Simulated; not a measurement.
# PbS, PBE: a self-consistent calculation at fixed positions

Program: an electronic-structure code (development build), plane waves with its own PAW datasets. The cell is a known structure type with other elements put in, then strained and with its atoms displaced. It was generated, and needn't be a real material.

## Input

Lengths are in Å, energies in eV and positions fractional. Keys for the starting density, mixing and convergence are left out.

```yaml
crystal:
  lattice:
    - [-0.008627, 3.021111, 2.95487]
    - [2.976976, 0.068213, 2.878031]
    - [3.0818, 3.049095, -0.036611]
  atoms:
    - { symbol: Pb, position: [0.972449, 0.883479, 0.052006] }
    - { symbol: S, position: [0.495432, 0.456597, 0.534622] }
kpoints:
  mp_grid: { grid: [5, 5, 5], shift: [0.0, 0.5, 0.5] }
magnetization:
  spin_polarized: false
scf:
  occupations: { method: cold, width: 0.0201 }
  lower_state_search: "off"
hamiltonian:
  pseudopotentials: { kind: paw }
  xc: pbe
basis:
  ecutwfc: 420
```

## Result

- Free energy: -12809.4841 eV per cell, -6404.7420 eV per atom (its zero depends on the PAW datasets)
- Energy extrapolated to zero smearing: -12809.4841 eV per cell
- Valence electrons: 20
- k-points at the start of the run: 63
- Spin: not polarised

Electrons near each atom are the smooth valence density's integral over a sphere (radii in Å: Pb 1.40, S 1.32). The spheres may overlap, only waves up to 11 Å⁻¹ are summed, and the values aren't ionic charges.

| Atom | Electrons |
|---|---|
| Pb 1 | 11.88 |
| S 2 | 5.26 |

Long-wave Fourier components of the smooth valence density, as its integral over the cell times exp(-iG·r), in electrons:

| h k l | d, Å | Re | Im |
|---|---|---|---|
| 0 0 1 | 3.515 | 4.86 | -2.02 |
| 1 0 0 | 3.474 | 5.08 | 1.36 |
| 1 1 1 | 3.458 | 3.85 | 4.35 |
| 0 1 0 | 3.356 | 3.15 | 4.68 |
| 0 1 1 | 3.031 | 9.65 | 3.10 |
| 1 0 1 | 3.000 | 9.99 | -1.65 |
| 1 1 0 | 2.933 | 6.98 | 6.43 |
| 1 1 2 | 2.167 | 5.86 | 1.07 |
| 1 0 -1 | 2.149 | 5.29 | 2.56 |
| 2 1 1 | 2.112 | 4.43 | 3.30 |
| 1 -1 0 | 2.098 | 4.90 | -2.71 |
| 0 1 -1 | 2.082 | 3.08 | 4.43 |
| 1 2 1 | 2.068 | 2.03 | 4.69 |
| 0 1 2 | 1.854 | 3.25 | 0.34 |

This state isn't known to be the ground state.
